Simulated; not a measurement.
# BaPtHg3, PBE: a self-consistent calculation at fixed positions

Program: an electronic-structure code (development build), plane waves with its own PAW datasets. The cell is disordered. It was generated, and needn't be a real material.

## Input

Lengths are in Å, energies in eV and positions fractional. Keys for the starting density, mixing and convergence are left out.

```yaml
crystal:
  lattice:
    - [5.3909, 0.990588, -0.057272]
    - [-0.25134, 5.352415, 0.295557]
    - [-0.255836, 0.796107, 4.831009]
  atoms:
    - { symbol: Ba, position: [0.197875, 0.456522, 0.527672] }
    - { symbol: Pt, position: [0.076094, 0.054381, 0.149884] }
    - { symbol: Hg, position: [0.666212, 0.807228, 0.309315] }
    - { symbol: Hg, position: [0.415697, 0.867299, 0.808504] }
    - { symbol: Hg, position: [0.6177, 0.366939, 0.073131] }
kpoints:
  mp_grid: { grid: [4, 4, 4], shift: [0.0, 0.0, 0.5] }
magnetization:
  spin_polarized: false
scf:
  occupations: { method: fermi_dirac }
  lower_state_search: "off"
hamiltonian:
  pseudopotentials: { kind: paw }
  xc: pbe
basis:
  ecutwfc: 420
```

## Result

- Free energy: -59913.5090 eV per cell, -11982.7018 eV per atom (its zero depends on the PAW datasets)
- Energy extrapolated to zero smearing: -59913.4749 eV per cell
- Valence electrons: 88
- k-points at the start of the run: 32
- Spin: not polarised

Electrons near each atom are the smooth valence density's integral over a sphere (radii in Å: Ba 1.40, Pt 1.40, Hg 1.40). The spheres may overlap, only waves up to 11 Å⁻¹ are summed, and the values aren't ionic charges.

| Atom | Electrons |
|---|---|
| Ba 1 | 7.41 |
| Pt 2 | 16.86 |
| Hg 3 | 18.68 |
| Hg 4 | 18.70 |
| Hg 5 | 18.64 |

Long-wave Fourier components of the smooth valence density, as its integral over the cell times exp(-iG·r), in electrons:

| h k l | d, Å | Re | Im |
|---|---|---|---|
| 1 0 0 | 5.421 | -20.1 | 4.09 |
| 0 1 0 | 5.182 | 13.9 | 8.89 |
| 0 0 1 | 4.774 | 17.1 | -18.0 |
| 1 1 0 | 4.049 | 3.34 | -21.6 |
| 0 1 1 | 3.987 | -0.68 | -14.5 |
| 1 0 -1 | 3.702 | -25.0 | 11.6 |
| 1 -1 0 | 3.502 | 7.62 | 3.75 |
| 1 0 1 | 3.475 | 12.1 | -6.58 |
| 1 1 1 | 3.304 | 26.1 | -14.1 |
| 0 1 -1 | 3.173 | 8.35 | -9.53 |
| 1 -1 -1 | 3.127 | 1.33 | 9.80 |
| 1 1 -1 | 2.909 | 17.3 | -6.93 |
| 2 0 0 | 2.711 | 4.43 | -21.0 |
| 1 -1 1 | 2.595 | -2.21 | -38.5 |

This state isn't known to be the ground state.
